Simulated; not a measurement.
# O6CoReSr2, r2SCAN: a self-consistent calculation at fixed positions

Program: an electronic-structure code (development build), plane waves with its own PAW datasets. The cell is strained, with displaced atoms. It was generated, and needn't be a real material.

## Input

Lengths are in Å, energies in eV and positions fractional. Keys for the starting density, mixing and convergence are left out.

```yaml
crystal:
  lattice:
    - [-0.112725, 5.689158, 0.038559]
    - [5.4773, -0.112725, -0.006852]
    - [2.687185, 2.76066, -4.070138]
  atoms:
    - { symbol: O, position: [0.237793, 0.291205, 0.971235] }
    - { symbol: O, position: [0.241569, 0.741535, 0.100239] }
    - { symbol: O, position: [0.699844, 0.684801, 0.054685] }
    - { symbol: O, position: [0.764224, 0.253824, 0.967106] }
    - { symbol: Co, position: [0.028476, 0.99008, 0.996642] }
    - { symbol: Re, position: [0.477046, 0.492161, 0.001159] }
    - { symbol: Sr, position: [0.668854, 0.194677, 0.587762] }
    - { symbol: Sr, position: [0.263937, 0.707864, 0.525439] }
    - { symbol: O, position: [0.268258, 0.300909, 0.480428] }
    - { symbol: O, position: [0.715611, 0.71622, 0.550763] }
kpoints:
  mp_grid: { grid: [4, 4, 5], shift: [0.0, 0.0, 0.5] }
magnetization:
  spin_polarized: false
scf:
  occupations: { method: gaussian, width: 0.1285 }
  lower_state_search: "off"
hamiltonian:
  pseudopotentials: { kind: paw }
  xc: r2scan
basis:
  ecutwfc: 500
```

## Result

- Free energy: -26537.6309 eV per cell, -2653.7631 eV per atom (its zero depends on the PAW datasets)
- Energy extrapolated to zero smearing: -26537.5943 eV per cell
- Valence electrons: 88
- k-points at the start of the run: 42
- Spin: not polarised

Electrons near each atom are the smooth valence density's integral over a sphere (radii in Å: O 0.95, Co 1.39, Re 1.40, Sr 1.40). The spheres may overlap, only waves up to 11 Å⁻¹ are summed, and the values aren't ionic charges.

| Atom | Electrons |
|---|---|
| O 1 | 5.84 |
| O 2 | 5.75 |
| O 3 | 5.78 |
| O 4 | 5.65 |
| Co 5 | 16.74 |
| Re 6 | 14.74 |
| Sr 7 | 8.05 |
| Sr 8 | 8.15 |
| O 9 | 5.74 |
| O 10 | 5.77 |

Long-wave Fourier components of the smooth valence density, as its integral over the cell times exp(-iG·r), in electrons:

| h k l | d, Å | Re | Im |
|---|---|---|---|
| 1 0 0 | 4.697 | -2.86 | -5.39 |
| 1 0 1 | 4.638 | 2.19 | -2.80 |
| 0 1 1 | 4.552 | 9.32 | -0.18 |
| 0 1 0 | 4.544 | -2.65 | 0.41 |
| 0 0 1 | 4.086 | 22.1 | 2.71 |
| 1 -1 0 | 4.025 | 21.7 | 1.39 |
| 1 1 1 | 3.866 | 21.6 | -6.41 |
| 1 -1 -1 | 2.883 | 19.3 | -1.83 |
| 1 -1 1 | 2.852 | 18.8 | -3.58 |
| 2 0 1 | 2.843 | 19.0 | -1.97 |
| 1 1 0 | 2.819 | 19.6 | 1.92 |
| 1 1 2 | 2.797 | 16.5 | -3.10 |
| 0 2 1 | 2.737 | 19.2 | 3.77 |
| 1 0 -1 | 2.469 | 11.2 | -1.03 |

This state isn't known to be the ground state.
